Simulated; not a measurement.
# Li2As2Ag2, a composed functional: a self-consistent calculation at fixed positions

Program: an electronic-structure code (development build), plane waves with its own PAW datasets. The cell is a known structure type with other elements put in, at an estimated volume. It was generated, and needn't be a real material.

## Input

Lengths are in Å, energies in eV and positions fractional. Keys for the starting density, mixing and convergence are left out.

```yaml
crystal:
  lattice:
    - [2.034823, 3.524417, 0.0]
    - [-2.034823, 3.524417, 0.0]
    - [0.0, 0.0, 7.305718]
  atoms:
    - { symbol: Li, position: [0.0, 0.0, 0.0] }
    - { symbol: Li, position: [0.0, 0.0, 0.5] }
    - { symbol: As, position: [0.3333, 0.3334, 0.25] }
    - { symbol: As, position: [0.6666, 0.6667, 0.75] }
    - { symbol: Ag, position: [0.3333, 0.3334, 0.75] }
    - { symbol: Ag, position: [0.6666, 0.6667, 0.25] }
kpoints:
  mp_grid: { grid: [3, 3, 2], shift: [0, 0, 0] }
magnetization:
  spin_polarized: false
scf:
  occupations: { method: fermi_dirac }
hamiltonian:
  pseudopotentials: { kind: paw }
  xc:
    exchange: hjs_pbesol
    correlation: pbesol
    exx: { coeff: 0.288, omega: 0.291 }
basis:
  ecutwfc: 420
```

## Result

The hybrid ran on the mesh above. Its free energy and density were then corrected to a 5×5×3 mesh, by adding the change that a PBEsol run showed between the two meshes.

- Free energy: -25159.1089 eV per cell, -4193.1848 eV per atom (its zero depends on the PAW datasets)
- Valence electrons: 74
- k-points at the start of the run: 8
- Spin: not polarised

Electrons near each atom are the smooth valence density's integral over a sphere (radii in Å: Li 1.40, As 1.40, Ag 1.40). The spheres may overlap, only waves up to 11 Å⁻¹ are summed, and the values aren't ionic charges.

| Atom | Electrons |
|---|---|
| Li 1 | 2.58 |
| Li 2 | 2.58 |
| As 3 | 14.37 |
| As 4 | 14.37 |
| Ag 5 | 18.49 |
| Ag 6 | 18.49 |

Long-wave Fourier components of the smooth valence density, as its integral over the cell times exp(-iG·r), in electrons:

| h k l | d, Å | Re | Im |
|---|---|---|---|
| 0 0 2 | 3.653 | -47.0 | 0.00 |
| 1 1 0 | 3.524 | -21.1 | 0.00 |
| 0 1 0 | 3.524 | -21.1 | 0.01 |
| 1 0 0 | 3.524 | -21.1 | -0.01 |
| 1 1 1 | 3.174 | -4.69 | 0.00 |
| 1 1 -1 | 3.174 | 4.69 | 0.00 |
| 0 1 1 | 3.174 | 4.69 | 0.00 |
| 0 1 -1 | 3.174 | -4.69 | 0.00 |
| 1 0 1 | 3.174 | 4.69 | 0.00 |
| 1 0 -1 | 3.174 | -4.69 | 0.00 |
| 1 1 2 | 2.536 | 23.1 | 0.00 |
| 1 1 -2 | 2.536 | 23.1 | 0.00 |
| 0 1 2 | 2.536 | 23.1 | -0.01 |
| 0 1 -2 | 2.536 | 23.1 | -0.01 |

This state isn't known to be the ground state.
